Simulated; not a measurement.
# LiF2, PBEsol: a self-consistent calculation at fixed positions

Program: an electronic-structure code (development build), plane waves with its own PAW datasets. The cell is a known structure type with other elements put in, then strained and with its atoms displaced. It was generated, and needn't be a real material.

## Input

Lengths are in Å, energies in eV and positions fractional. Keys for the starting density, mixing and convergence are left out.

```yaml
crystal:
  lattice:
    - [0.888385, -2.817377, -0.028017]
    - [0.079301, 1.558399, -2.553899]
    - [4.734322, 0.029319, -0.1326]
  atoms:
    - { symbol: Li, position: [0.003842, 0.996915, 0.995526] }
    - { symbol: F, position: [0.4443, 0.734645, 0.775558] }
    - { symbol: F, position: [0.510898, 0.250256, 0.236265] }
kpoints:
  mp_grid: { grid: [7, 7, 4], shift: [0.5, 0.0, 0.0] }
magnetization:
  spin_polarized: false
scf:
  occupations: { method: methfessel_paxton, width: 0.0154 }
  lower_state_search: "off"
hamiltonian:
  pseudopotentials: { kind: paw }
  xc: pbesol
basis:
  ecutwfc: 420
```

## Result

- Free energy: -1803.0567 eV per cell, -601.0189 eV per atom (its zero depends on the PAW datasets)
- Energy extrapolated to zero smearing: -1803.0567 eV per cell
- Valence electrons: 17
- k-points at the start of the run: 99
- Spin: not polarised

Electrons near each atom are the smooth valence density's integral over a sphere (radii in Å: Li 1.40, F 0.96). The spheres may overlap, only waves up to 11 Å⁻¹ are summed, and the values aren't ionic charges.

| Atom | Electrons |
|---|---|
| Li 1 | 3.61 |
| F 2 | 6.50 |
| F 3 | 6.48 |

Long-wave Fourier components of the smooth valence density, as its integral over the cell times exp(-iG·r), in electrons:

| h k l | d, Å | Re | Im |
|---|---|---|---|
| 0 0 1 | 4.401 | 3.72 | 0.01 |
| 0 1 0 | 2.552 | 1.20 | 0.02 |
| 1 0 1 | 2.543 | 2.52 | 0.07 |
| 1 -1 0 | 2.528 | 0.14 | -0.22 |
| 0 1 1 | 2.472 | -7.76 | -0.02 |
| 1 0 0 | 2.411 | -7.36 | -1.33 |
| 1 -1 1 | 2.353 | -7.48 | -0.54 |
| 0 0 2 | 2.200 | -6.77 | 0.72 |
| 1 -1 -1 | 2.060 | 9.19 | 0.90 |
| 1 0 2 | 2.039 | 9.50 | 0.58 |
| 0 1 -1 | 2.014 | 9.26 | 0.64 |
| 0 1 2 | 1.900 | -0.03 | 0.14 |
| 1 0 -1 | 1.848 | -0.91 | -0.50 |
| 1 -1 2 | 1.802 | 0.77 | 0.00 |

This state isn't known to be the ground state.
